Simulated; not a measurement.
# Os4La2, PBE: a self-consistent calculation at fixed positions

Program: an electronic-structure code (development build), plane waves with its own PAW datasets. The cell is disordered. It was generated, and needn't be a real material.

## Input

Lengths are in Å, energies in eV and positions fractional. Keys for the starting density, mixing and convergence are left out.

```yaml
crystal:
  lattice:
    - [5.259, -0.518539, 0.744619]
    - [-0.513842, 5.695851, 0.35986]
    - [0.55657, 0.230846, 4.482105]
  atoms:
    - { symbol: Os, position: [0.748522, 0.915673, 0.256058] }
    - { symbol: Os, position: [0.432115, 0.188518, 0.064643] }
    - { symbol: Os, position: [0.350585, 0.667066, 0.134855] }
    - { symbol: Os, position: [0.255628, 0.444357, 0.700923] }
    - { symbol: La, position: [0.154038, 0.927858, 0.681738] }
    - { symbol: La, position: [0.80649, 0.417578, 0.441708] }
kpoints:
  mp_grid: { grid: [4, 3, 4], shift: [0.0, 0.0, 0.5] }
magnetization:
  spin_polarized: false
scf:
  occupations: { method: fermi_dirac }
  lower_state_search: "off"
hamiltonian:
  pseudopotentials: { kind: paw }
  xc: pbe
basis:
  ecutwfc: 420
```

## Result

- Free energy: -58033.9972 eV per cell, -9672.3329 eV per atom (its zero depends on the PAW datasets)
- Energy extrapolated to zero smearing: -58033.8617 eV per cell
- Valence electrons: 86
- k-points at the start of the run: 24
- Spin: not polarised

Electrons near each atom are the smooth valence density's integral over a sphere (radii in Å: Os 1.40, La 1.40). The spheres may overlap, only waves up to 11 Å⁻¹ are summed, and the values aren't ionic charges.

| Atom | Electrons |
|---|---|
| Os 1 | 14.74 |
| Os 2 | 14.80 |
| Os 3 | 14.90 |
| Os 4 | 14.99 |
| La 5 | 8.53 |
| La 6 | 8.44 |

Long-wave Fourier components of the smooth valence density, as its integral over the cell times exp(-iG·r), in electrons:

| h k l | d, Å | Re | Im |
|---|---|---|---|
| 0 1 0 | 5.573 | -2.36 | 0.93 |
| 1 0 0 | 5.046 | -13.2 | -15.0 |
| 0 0 1 | 4.321 | 6.09 | -10.7 |
| 1 -1 0 | 4.206 | 2.06 | 9.84 |
| 1 0 1 | 3.855 | 2.79 | 0.65 |
| 0 1 1 | 3.703 | 14.4 | -11.0 |
| 1 1 0 | 3.402 | -0.57 | 17.1 |
| 1 -1 1 | 3.205 | 5.07 | 1.72 |
| 0 1 -1 | 3.185 | -3.63 | 9.07 |
| 1 1 1 | 3.137 | 0.50 | 8.10 |
| 1 0 -1 | 2.907 | -27.2 | -15.9 |
| 1 -1 -1 | 2.853 | -5.41 | -4.50 |
| 0 2 0 | 2.787 | 4.28 | 5.40 |
| 1 -2 0 | 2.690 | 19.4 | -8.06 |

This state isn't known to be the ground state.
